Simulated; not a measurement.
# DyAgRb2F6, LDA: a self-consistent calculation at fixed positions

Program: an electronic-structure code (development build), plane waves with its own PAW datasets. The cell is a known structure type with other elements put in, at an estimated volume. It was generated, and needn't be a real material.

## Input

Lengths are in Å, energies in eV and positions fractional. Keys for the starting density, mixing and convergence are left out.

```yaml
crystal:
  lattice:
    - [0.0, 4.54565588, 4.54565588]
    - [4.54565588, 0.0, 4.54565588]
    - [4.54565588, 4.54565588, 0.0]
  atoms:
    - { symbol: Dy, position: [0.0, 0.0, 0.0], spin: 5.0 }
    - { symbol: Ag, position: [0.5, 0.5, 0.5] }
    - { symbol: Rb, position: [0.25, 0.25, 0.25] }
    - { symbol: Rb, position: [0.75, 0.75, 0.75] }
    - { symbol: F, position: [0.756288648, 0.243711352, 0.243711352] }
    - { symbol: F, position: [0.243711352, 0.756288648, 0.756288648] }
    - { symbol: F, position: [0.243711352, 0.756288648, 0.243711352] }
    - { symbol: F, position: [0.756288648, 0.243711352, 0.756288648] }
    - { symbol: F, position: [0.243711352, 0.243711352, 0.756288648] }
    - { symbol: F, position: [0.756288648, 0.756288648, 0.243711352] }
kpoints:
  mp_grid: { grid: [4, 4, 4], shift: [0.0, 0.0, 0.0] }
magnetization:
  spin_polarized: true
scf:
  occupations: { method: fermi_dirac }
hamiltonian:
  pseudopotentials: { kind: paw }
  xc: lda
basis:
  ecutwfc: 420
```

## Result

- Free energy: -28964.0356 eV per cell, -2896.4036 eV per atom (its zero depends on the PAW datasets)
- Energy extrapolated to zero smearing: -28963.8932 eV per cell
- Valence electrons: 99
- k-points at the start of the run: 8
- Spin: collinear
- Total spin moment of the cell: about 5.0 μB

Electrons near each atom are the smooth valence density's integral over a sphere (radii in Å: Dy 1.40, Ag 1.40, Rb 1.40, F 0.96). The spheres may overlap, only waves up to 11 Å⁻¹ are summed, and the values aren't ionic charges. The spin moments are the program's own, from other spheres that don't overlap.

| Atom | Electrons | Spin moment, μB |
|---|---|---|
| Dy 1 | 17.93 | 4.79 |
| Ag 2 | 17.93 | 0.04 |
| Rb 3 | 7.42 | 0.00 |
| Rb 4 | 7.42 | 0.00 |
| F 5 | 6.67 | 0.01 |
| F 6 | 6.67 | 0.01 |
| F 7 | 6.67 | 0.01 |
| F 8 | 6.67 | 0.01 |
| F 9 | 6.67 | 0.01 |
| F 10 | 6.67 | 0.01 |

Long-wave Fourier components of the smooth valence density, as its integral over the cell times exp(-iG·r), in electrons:

| h k l | d, Å | Re | Im |
|---|---|---|---|
| 0 0 1 | 5.249 | 1.64 | 0.00 |
| 0 1 0 | 5.249 | 1.64 | 0.00 |
| 1 0 0 | 5.249 | 1.64 | 0.00 |
| 1 1 1 | 5.249 | 1.64 | 0.00 |
| 0 1 1 | 4.546 | 32.0 | 0.00 |
| 1 0 1 | 4.546 | 32.0 | 0.00 |
| 1 1 0 | 4.546 | 32.0 | 0.00 |
| 0 1 -1 | 3.214 | 24.1 | 0.00 |
| 1 0 -1 | 3.214 | 24.1 | 0.00 |
| 1 1 2 | 3.214 | 24.1 | 0.00 |
| 1 2 1 | 3.214 | 24.1 | 0.00 |
| 1 -1 0 | 3.214 | 24.1 | 0.00 |
| 2 1 1 | 3.214 | 24.1 | 0.00 |
| 1 1 -1 | 2.741 | -0.50 | 0.00 |

This state isn't known to be the ground state. An open f shell has many self-consistent states, and a run often ends in a higher one.
